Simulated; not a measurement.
# NaBa2ReO6, r2SCAN: a self-consistent calculation at fixed positions

Program: an electronic-structure code (development build), plane waves with its own PAW datasets. The cell is disordered. It was generated, and needn't be a real material.

## Input

Lengths are in Å, energies in eV and positions fractional. Keys for the starting density, mixing and convergence are left out.

```yaml
crystal:
  lattice:
    - [5.590285, -0.539169, -0.496679]
    - [0.525807, 5.268728, 0.298599]
    - [0.13502, 0.925157, 4.821784]
  atoms:
    - { symbol: Na, position: [0.078807, 0.589152, 0.26395] }
    - { symbol: Ba, position: [0.407014, 0.568442, 0.79845] }
    - { symbol: Ba, position: [0.670067, 0.975054, 0.284874] }
    - { symbol: Re, position: [0.195975, 0.044428, 0.91014] }
    - { symbol: O, position: [0.522062, 0.141677, 0.695919] }
    - { symbol: O, position: [0.724229, 0.454458, 0.181959] }
    - { symbol: O, position: [0.283988, 0.053102, 0.488394] }
    - { symbol: O, position: [0.951361, 0.298707, 0.025127] }
    - { symbol: O, position: [0.525406, 0.380131, 0.408163] }
    - { symbol: O, position: [0.853153, 0.878452, 0.8708] }
kpoints:
  mp_grid: { grid: [3, 4, 4], shift: [0.0, 0.5, 0.5] }
magnetization:
  spin_polarized: false
scf:
  occupations: { method: fermi_dirac, width: 0.0348 }
  lower_state_search: "off"
hamiltonian:
  pseudopotentials: { kind: paw }
  xc: r2scan
basis:
  ecutwfc: 500
```

## Result

- Free energy: -27697.5103 eV per cell, -2769.7510 eV per atom (its zero depends on the PAW datasets)
- Energy extrapolated to zero smearing: -27697.4947 eV per cell
- Valence electrons: 80
- k-points at the start of the run: 24
- Spin: not polarised

Electrons near each atom are the smooth valence density's integral over a sphere (radii in Å: Na 1.40, Ba 1.40, Re 1.40, O 0.95). The spheres may overlap, only waves up to 11 Å⁻¹ are summed, and the values aren't ionic charges.

| Atom | Electrons |
|---|---|
| Na 1 | 8.58 |
| Ba 2 | 7.56 |
| Ba 3 | 7.56 |
| Re 4 | 13.56 |
| O 5 | 5.60 |
| O 6 | 5.60 |
| O 7 | 5.57 |
| O 8 | 5.56 |
| O 9 | 5.63 |
| O 10 | 5.55 |

Long-wave Fourier components of the smooth valence density, as the integral over the cell of the density times exp(-iG·r), in electrons:

| h k l | d, Å | Re | Im |
|---|---|---|---|
| 1 0 0 | 5.620 | -2.34 | -5.25 |
| 0 1 0 | 5.141 | 7.11 | -7.94 |
| 0 0 1 | 4.747 | 9.40 | -1.85 |
| 0 1 1 | 4.013 | 3.84 | 14.6 |
| 1 1 0 | 3.828 | -0.59 | -0.92 |
| 1 0 -1 | 3.777 | 5.37 | 6.60 |
| 1 -1 0 | 3.760 | 0.89 | -11.9 |
| 1 0 1 | 3.493 | 22.9 | -4.40 |
| 1 -1 -1 | 3.351 | 3.96 | -7.65 |
| 1 1 1 | 3.187 | 5.23 | -7.51 |
| 0 1 -1 | 3.126 | 0.83 | -13.3 |
| 2 0 0 | 2.810 | -0.53 | -5.38 |
| 1 1 -1 | 2.808 | 0.39 | -11.9 |
| 1 -1 1 | 2.661 | 3.10 | 15.1 |

This state isn't known to be the ground state.
